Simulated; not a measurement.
# Al2Ga4Yb4, r2SCAN: a self-consistent calculation at fixed positions

Program: an electronic-structure code (development build), plane waves with its own PAW datasets. The cell is disordered. It was generated, and needn't be a real material.

## Input

Lengths are in Å, energies in eV and positions fractional. Keys for the starting density, mixing and convergence are left out.

```yaml
crystal:
  lattice:
    - [5.347761, -0.492664, -0.672162]
    - [0.018511, 6.638507, -0.304515]
    - [1.611806, -0.463869, 6.316095]
  atoms:
    - { symbol: Al, position: [0.487812, 0.452796, 0.528772] }
    - { symbol: Al, position: [0.172974, 0.880213, 0.680776] }
    - { symbol: Ga, position: [0.724029, 0.781579, 0.636011] }
    - { symbol: Ga, position: [0.529174, 0.094845, 0.816284] }
    - { symbol: Ga, position: [0.412173, 0.058095, 0.39232] }
    - { symbol: Ga, position: [0.11633, 0.636693, 0.375588] }
    - { symbol: Yb, position: [0.202371, 0.552872, 0.931863] }
    - { symbol: Yb, position: [0.670634, 0.703424, 0.196161] }
    - { symbol: Yb, position: [0.063349, 0.093008, 0.084025] }
    - { symbol: Yb, position: [0.948048, 0.268799, 0.566701] }
kpoints:
  mp_grid: { grid: [4, 3, 3], shift: [0.5, 0.0, 0.0] }
magnetization:
  spin_polarized: false
scf:
  occupations: { method: fermi_dirac }
  lower_state_search: standard
hamiltonian:
  pseudopotentials: { kind: paw }
  xc: r2scan
basis:
  ecutwfc: 500
```

## Result

- Free energy: -71465.0175 eV per cell, -7146.5017 eV per atom (its zero depends on the PAW datasets)
- Energy extrapolated to zero smearing: -71464.8315 eV per cell
- Valence electrons: 154
- k-points at the start of the run: 18
- Spin: not polarised

Electrons near each atom are the smooth valence density's integral over a sphere (radii in Å: Al 1.40, Ga 1.40, Yb 1.40). The spheres may overlap, only waves up to 11 Å⁻¹ are summed, and the values aren't ionic charges.

| Atom | Electrons |
|---|---|
| Al 1 | 2.12 |
| Al 2 | 2.35 |
| Ga 3 | 12.16 |
| Ga 4 | 12.08 |
| Ga 5 | 12.11 |
| Ga 6 | 12.22 |
| Yb 7 | 22.12 |
| Yb 8 | 22.10 |
| Yb 9 | 22.07 |
| Yb 10 | 22.13 |

Long-wave Fourier components of the smooth valence density, as its integral over the cell times exp(-iG·r), in electrons:

| h k l | d, Å | Re | Im |
|---|---|---|---|
| 0 1 0 | 6.586 | 3.80 | 4.88 |
| 0 0 1 | 6.444 | 2.11 | -7.22 |
| 1 0 0 | 5.354 | 19.8 | -5.08 |
| 0 1 -1 | 4.869 | -20.3 | 11.0 |
| 1 0 1 | 4.389 | 0.58 | -20.5 |
| 0 1 1 | 4.382 | 15.5 | 5.91 |
| 1 -1 0 | 4.301 | 2.27 | 28.7 |
| 1 1 0 | 4.021 | -23.9 | -12.5 |
| 1 0 -1 | 3.891 | -0.07 | -18.0 |
| 1 -1 1 | 3.889 | 8.36 | -18.2 |
| 1 1 1 | 3.454 | -8.70 | 13.6 |
| 1 1 -1 | 3.370 | 31.4 | 10.2 |
| 1 -1 -1 | 3.330 | 30.3 | 28.5 |
| 0 2 0 | 3.293 | -9.83 | -52.0 |

This state isn't known to be the ground state.
